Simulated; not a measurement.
# Ag8Pb4Bi4, r2SCAN: a self-consistent calculation at fixed positions

Program: an electronic-structure code (development build), plane waves with its own PAW datasets. The cell is a known structure type with other elements put in, at an estimated volume. It was generated, and needn't be a real material.

## Input

Lengths are in Å, energies in eV and positions fractional. Keys for the starting density, mixing and convergence are left out.

```yaml
crystal:
  lattice:
    - [3.73115, 4.530086, 0.0]
    - [3.73115, -4.530086, 0.0]
    - [0.0, 0.0, -10.995151]
  atoms:
    - { symbol: Ag, position: [0.082, 0.082, 0.731] }
    - { symbol: Ag, position: [0.918, 0.918, 0.231] }
    - { symbol: Ag, position: [0.673, 0.673, 0.736] }
    - { symbol: Ag, position: [0.327, 0.327, 0.236] }
    - { symbol: Ag, position: [0.375, 0.863, 0.563] }
    - { symbol: Ag, position: [0.625, 0.137, 0.063] }
    - { symbol: Ag, position: [0.137, 0.625, 0.063] }
    - { symbol: Ag, position: [0.863, 0.375, 0.563] }
    - { symbol: Pb, position: [0.12, 0.12, 0.0] }
    - { symbol: Pb, position: [0.88, 0.88, 0.5] }
    - { symbol: Pb, position: [0.638, 0.638, 0.011] }
    - { symbol: Pb, position: [0.362, 0.362, 0.511] }
    - { symbol: Bi, position: [0.3983, 0.8457, 0.29] }
    - { symbol: Bi, position: [0.6017, 0.1543, 0.79] }
    - { symbol: Bi, position: [0.1543, 0.6017, 0.79] }
    - { symbol: Bi, position: [0.8457, 0.3983, 0.29] }
kpoints:
  mp_grid: { grid: [3, 3, 2], shift: [0.5, 0.5, 0.0] }
magnetization:
  spin_polarized: false
scf:
  occupations: { method: fermi_dirac }
  lower_state_search: "off"
hamiltonian:
  pseudopotentials: { kind: paw }
  xc: r2scan
basis:
  ecutwfc: 500
```

## Result

- Free energy: -158157.6696 eV per cell, -9884.8543 eV per atom (its zero depends on the PAW datasets)
- Energy extrapolated to zero smearing: -158157.5915 eV per cell
- Valence electrons: 268
- k-points at the start of the run: 8
- Spin: not polarised

Electrons near each atom are the smooth valence density's integral over a sphere (radii in Å: Ag 1.40, Pb 1.40, Bi 1.40). The spheres may overlap, only waves up to 11 Å⁻¹ are summed, and the values aren't ionic charges.

| Atom | Electrons |
|---|---|
| Ag 1 | 18.11 |
| Ag 2 | 18.11 |
| Ag 3 | 18.09 |
| Ag 4 | 18.09 |
| Ag 5 | 18.09 |
| Ag 6 | 18.09 |
| Ag 7 | 18.09 |
| Ag 8 | 18.09 |
| Pb 9 | 12.04 |
| Pb 10 | 12.04 |
| Pb 11 | 12.01 |
| Pb 12 | 12.01 |
| Bi 13 | 12.82 |
| Bi 14 | 12.82 |
| Bi 15 | 12.82 |
| Bi 16 | 12.82 |

Long-wave Fourier components of the smooth valence density, as its integral over the cell times exp(-iG·r), in electrons:

| h k l | d, Å | Re | Im |
|---|---|---|---|
| 0 1 0 | 5.760 | 7.83 | 0.00 |
| 1 0 0 | 5.760 | 7.83 | 0.00 |
| 0 0 2 | 5.498 | -15.7 | -40.9 |
| 0 1 1 | 5.102 | -7.15 | -1.83 |
| 0 1 -1 | 5.102 | 7.15 | -1.83 |
| 1 0 1 | 5.102 | -7.15 | -1.83 |
| 1 0 -1 | 5.102 | 7.15 | -1.83 |
| 1 -1 0 | 4.530 | -0.17 | 0.00 |
| 0 1 2 | 3.977 | -6.82 | -3.12 |
| 0 1 -2 | 3.977 | -6.82 | 3.12 |
| 1 0 2 | 3.977 | -6.82 | -3.12 |
| 1 0 -2 | 3.977 | -6.82 | 3.12 |
| 1 1 0 | 3.731 | 2.47 | 0.00 |
| 1 1 1 | 3.533 | 31.5 | 31.2 |

This state isn't known to be the ground state.
